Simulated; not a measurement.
# Ta6B8, r2SCAN: a self-consistent calculation at fixed positions

Program: an electronic-structure code (development build), plane waves with its own PAW datasets. The cell is a slab in vacuum. It was generated, and needn't be a real material.

## Input

Lengths are in Å, energies in eV and positions fractional. Keys for the starting density, mixing and convergence are left out.

```yaml
crystal:
  lattice:
    - [8.11934, 0.0, 0.0]
    - [-0.401403, 2.929395, 0.0]
    - [0.0, 0.0, 22.8943017]
  atoms:
    - { symbol: Ta, position: [0.439219, 0.257414, 0.4623255] }
    - { symbol: Ta, position: [0.559012, 0.368012, 0.60497925] }
    - { symbol: Ta, position: [0.654476, 0.810081, 0.37127143] }
    - { symbol: Ta, position: [0.765369, 0.927203, 0.51232189] }
    - { symbol: Ta, position: [0.103305, 0.565233, 0.48648525] }
    - { symbol: Ta, position: [0.226325, 0.70746, 0.62872858] }
    - { symbol: B, position: [0.938322, 0.987637, 0.42258904] }
    - { symbol: B, position: [0.056294, 0.091294, 0.56555429] }
    - { symbol: B, position: [0.151774, 0.09014, 0.40971201] }
    - { symbol: B, position: [0.271791, 0.207827, 0.54992117] }
    - { symbol: B, position: [0.81587, 0.428439, 0.43264211] }
    - { symbol: B, position: [0.939085, 0.502922, 0.57664816] }
    - { symbol: B, position: [0.280684, 0.637206, 0.39882172] }
    - { symbol: B, position: [0.399223, 0.73487, 0.54055896] }
kpoints:
  mp_grid: { grid: [3, 6, 1], shift: [0.5, 0.0, 0.0] }
magnetization:
  spin_polarized: false
scf:
  occupations: { method: cold, width: 0.0175 }
  lower_state_search: "off"
hamiltonian:
  pseudopotentials: { kind: paw }
  xc: r2scan
efield:
  axis: 3
  dipole_correction: true
basis:
  ecutwfc: 500
```

## Result

- Free energy: -60913.6875 eV per cell, -4350.9777 eV per atom (its zero depends on the PAW datasets)
- Energy extrapolated to zero smearing: -60913.6870 eV per cell
- Valence electrons: 102
- k-points at the start of the run: 10
- Spin: not polarised

Electrons near each atom are the smooth valence density's integral over a sphere (radii in Å: Ta 1.40, B 1.15). The spheres may overlap, only waves up to 11 Å⁻¹ are summed, and the values aren't ionic charges.

| Atom | Electrons |
|---|---|
| Ta 1 | 11.30 |
| Ta 2 | 11.01 |
| Ta 3 | 10.99 |
| Ta 4 | 11.21 |
| Ta 5 | 11.56 |
| Ta 6 | 11.16 |
| B 7 | 3.20 |
| B 8 | 3.40 |
| B 9 | 3.16 |
| B 10 | 3.42 |
| B 11 | 3.16 |
| B 12 | 2.96 |
| B 13 | 2.83 |
| B 14 | 3.22 |

Long-wave Fourier components of the smooth valence density, as the integral over the cell of the density times exp(-iG·r), in electrons:

| h k l | d, Å | Re | Im |
|---|---|---|---|
| 0 0 1 | 22.894 | -87.1 | 3.02 |
| 0 0 2 | 11.447 | 51.1 | -3.79 |
| 1 0 0 | 8.044 | -8.99 | -3.06 |
| 0 0 3 | 7.631 | -13.8 | 1.58 |
| 1 0 1 | 7.589 | 15.7 | 2.90 |
| 1 0 -1 | 7.589 | -4.02 | 2.09 |
| 1 0 2 | 6.582 | -10.2 | -1.22 |
| 1 0 -2 | 6.582 | 13.3 | -1.10 |
| 0 0 4 | 5.724 | -7.86 | 2.56 |
| 1 0 3 | 5.536 | -4.46 | -0.99 |
| 1 0 -3 | 5.536 | -12.7 | 0.67 |
| 1 0 4 | 4.664 | 18.8 | 2.04 |
| 1 0 -4 | 4.664 | 3.83 | -0.21 |
| 0 0 5 | 4.579 | 9.40 | -6.71 |

This state isn't known to be the ground state.
